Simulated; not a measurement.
# Er4Ge4, PBE: a self-consistent calculation at fixed positions

Program: an electronic-structure code (development build), plane waves with its own PAW datasets. The cell is a known structure type with other elements put in, at an estimated volume. It was generated, and needn't be a real material.

## Input

Lengths are in Å, energies in eV and positions fractional. Keys for the starting density, mixing and convergence are left out.

```yaml
crystal:
  lattice:
    - [5.26112046, 0.0, 0.0]
    - [0.0, 5.26112046, 0.0]
    - [0.0, 0.0, 5.26112046]
  atoms:
    - { symbol: Er, position: [0.147, 0.147, 0.147] }
    - { symbol: Er, position: [0.353, 0.853, 0.647] }
    - { symbol: Er, position: [0.647, 0.353, 0.853] }
    - { symbol: Er, position: [0.853, 0.647, 0.353] }
    - { symbol: Ge, position: [0.8601, 0.8601, 0.8601] }
    - { symbol: Ge, position: [0.6399, 0.1399, 0.3601] }
    - { symbol: Ge, position: [0.3601, 0.6399, 0.1399] }
    - { symbol: Ge, position: [0.1399, 0.3601, 0.6399] }
kpoints:
  mp_grid: { grid: [4, 4, 4], shift: [0.0, 0.0, 0.0] }
magnetization:
  spin_polarized: true
scf:
  occupations: { method: fermi_dirac }
hamiltonian:
  pseudopotentials: { kind: paw }
  xc: pbe
basis:
  ecutwfc: 420
```

## Result

- Free energy: -65529.2181 eV per cell, -8191.1523 eV per atom (its zero depends on the PAW datasets)
- Energy extrapolated to zero smearing: -65528.9495 eV per cell
- Valence electrons: 144
- k-points at the start of the run: 11
- Spin: collinear
- Total spin moment of the cell: about 10.2 μB

Electrons near each atom are the smooth valence density's integral over a sphere (radii in Å: Er 1.40, Ge 1.40). The spheres may overlap, only waves up to 11 Å⁻¹ are summed, and the values aren't ionic charges. The spin moments are the program's own, from other spheres that don't overlap.

| Atom | Electrons | Spin moment, μB |
|---|---|---|
| Er 1 | 20.30 | 2.53 |
| Er 2 | 20.30 | 2.53 |
| Er 3 | 20.30 | 2.53 |
| Er 4 | 20.30 | 2.53 |
| Ge 5 | 13.20 | 0.00 |
| Ge 6 | 13.20 | 0.00 |
| Ge 7 | 13.20 | 0.00 |
| Ge 8 | 13.20 | 0.00 |

Long-wave Fourier components of the smooth valence density, as the integral over the cell of the density times exp(-iG·r), in electrons:

| h k l | d, Å | Re | Im |
|---|---|---|---|
| 0 1 1 | 3.720 | 0.00 | -10.2 |
| 0 1 -1 | 3.720 | 0.00 | -10.2 |
| 1 0 1 | 3.720 | 0.00 | -10.2 |
| 1 0 -1 | 3.720 | 0.00 | 10.2 |
| 1 1 0 | 3.720 | 0.00 | -10.2 |
| 1 -1 0 | 3.720 | 0.00 | -10.2 |
| 1 1 1 | 3.038 | 23.2 | 11.8 |
| 1 1 -1 | 3.038 | 23.2 | -11.8 |
| 1 -1 1 | 3.038 | 23.2 | -11.8 |
| 1 -1 -1 | 3.038 | 23.2 | 11.8 |
| 0 0 2 | 2.631 | -21.1 | 0.00 |
| 0 2 0 | 2.631 | -21.1 | 0.00 |
| 2 0 0 | 2.631 | -21.1 | 0.00 |
| 0 1 2 | 2.353 | 0.00 | -7.27 |

This state isn't known to be the ground state. An open f shell has many self-consistent states, and a run often ends in a higher one.
